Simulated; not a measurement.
# S28P4, a composed functional: a self-consistent calculation at fixed positions

Program: an electronic-structure code (development build), plane waves with its own PAW datasets. The cell is a slab in vacuum. It was generated, and needn't be a real material.

## Input

Lengths are in Å, energies in eV and positions fractional. Keys for the starting density, mixing and convergence are left out.

```yaml
crystal:
  lattice:
    - [6.818661, 0.0, 0.0]
    - [0.050871, 6.782971, 0.0]
    - [0.0, 0.0, 21.574384]
  atoms:
    - { symbol: S, position: [0.000728, 0.503978, 0.127966] }
    - { symbol: S, position: [0.988443, 0.487844, 0.45354] }
    - { symbol: S, position: [0.513043, 0.988106, 0.169271] }
    - { symbol: S, position: [0.498388, 0.032065, 0.498532] }
    - { symbol: S, position: [0.521403, 0.983293, 0.013291] }
    - { symbol: S, position: [0.514783, 0.999843, 0.336809] }
    - { symbol: S, position: [0.991801, 0.477999, 0.294246] }
    - { symbol: S, position: [0.014822, 0.509228, 0.60912] }
    - { symbol: S, position: [0.046307, 0.016211, 0.312959] }
    - { symbol: S, position: [0.035813, 0.995598, 0.645474] }
    - { symbol: S, position: [0.510082, 0.519777, 0.143802] }
    - { symbol: S, position: [0.488721, 0.490135, 0.476696] }
    - { symbol: P, position: [0.021785, 0.992281, 0.15348] }
    - { symbol: P, position: [0.008917, 0.997236, 0.480884] }
    - { symbol: P, position: [0.52564, 0.497968, 0.31561] }
    - { symbol: P, position: [0.497833, 0.508727, 0.642987] }
    - { symbol: S, position: [0.325316, 0.371248, 0.037033] }
    - { symbol: S, position: [0.334527, 0.340112, 0.366235] }
    - { symbol: S, position: [0.339778, 0.676915, 0.273091] }
    - { symbol: S, position: [0.344313, 0.677449, 0.584447] }
    - { symbol: S, position: [0.66446, 0.662761, 0.041501] }
    - { symbol: S, position: [0.709654, 0.657381, 0.364478] }
    - { symbol: S, position: [0.655205, 0.327234, 0.258038] }
    - { symbol: S, position: [0.647506, 0.307222, 0.582146] }
    - { symbol: S, position: [0.808312, 0.137002, 0.096194] }
    - { symbol: S, position: [0.830643, 0.151266, 0.417819] }
    - { symbol: S, position: [0.858939, 0.800241, 0.20978] }
    - { symbol: S, position: [0.850194, 0.829096, 0.531922] }
    - { symbol: S, position: [0.195577, 0.802236, 0.097946] }
    - { symbol: S, position: [0.165236, 0.844003, 0.410946] }
    - { symbol: S, position: [0.125109, 0.168073, 0.198553] }
    - { symbol: S, position: [0.175205, 0.170328, 0.531997] }
kpoints:
  mp_grid: { grid: [3, 3, 1], shift: [0.0, 0.5, 0.0] }
magnetization:
  spin_polarized: false
scf:
  occupations: { method: methfessel_paxton, width: 0.2419 }
  lower_state_search: "off"
hamiltonian:
  pseudopotentials: { kind: paw }
  xc: { exchange: { rpbe: 0.15, pbe: 0.85 }, correlation: lda }
basis:
  ecutwfc: 420
```

## Result

- Free energy: -28799.6654 eV per cell, -899.9895 eV per atom (its zero depends on the PAW datasets)
- Energy extrapolated to zero smearing: -28799.6584 eV per cell
- Valence electrons: 188
- k-points at the start of the run: 5
- Spin: not polarised

Electrons near each atom are the smooth valence density's integral over a sphere (radii in Å: S 1.32, P 1.39). The spheres may overlap, only waves up to 11 Å⁻¹ are summed, and the values aren't ionic charges.

| Atom | Electrons |
|---|---|
| S 1 | 4.90 |
| S 2 | 4.91 |
| S 3 | 4.88 |
| S 4 | 4.95 |
| S 5 | 4.88 |
| S 6 | 4.92 |
| S 7 | 4.94 |
| S 8 | 4.89 |
| S 9 | 4.95 |
| S 10 | 4.82 |
| S 11 | 4.85 |
| S 12 | 4.88 |
| P 13 | 6.10 |
| P 14 | 5.81 |
| P 15 | 6.20 |
| P 16 | 4.66 |
| S 17 | 4.83 |
| S 18 | 5.33 |
| S 19 | 5.40 |
| S 20 | 5.30 |
| S 21 | 4.87 |
| S 22 | 5.39 |
| S 23 | 5.48 |
| S 24 | 5.14 |
| S 25 | 5.16 |
| S 26 | 5.23 |
| S 27 | 5.21 |
| S 28 | 5.43 |
| S 29 | 5.21 |
| S 30 | 5.23 |
| S 31 | 5.85 |
| S 32 | 5.36 |

Long-wave Fourier components of the smooth valence density, as its integral over the cell times exp(-iG·r), in electrons:

| h k l | d, Å | Re | Im |
|---|---|---|---|
| 0 0 1 | 21.574 | -39.4 | -69.3 |
| 0 0 2 | 10.787 | 17.0 | -28.0 |
| 0 0 3 | 7.191 | -0.47 | -1.07 |
| 1 0 0 | 6.819 | 0.19 | -1.09 |
| 0 1 0 | 6.783 | -0.67 | 1.54 |
| 1 0 1 | 6.502 | -5.98 | 2.17 |
| 1 0 -1 | 6.502 | -10.4 | 2.01 |
| 0 1 1 | 6.471 | 3.76 | 1.68 |
| 0 1 -1 | 6.471 | 2.00 | 5.88 |
| 1 0 2 | 5.764 | -6.45 | -5.72 |
| 1 0 -2 | 5.764 | -3.57 | 5.15 |
| 0 1 2 | 5.742 | 7.17 | -0.31 |
| 0 1 -2 | 5.742 | 1.71 | -1.43 |
| 0 0 4 | 5.394 | -9.98 | -15.6 |

This state isn't known to be the ground state.
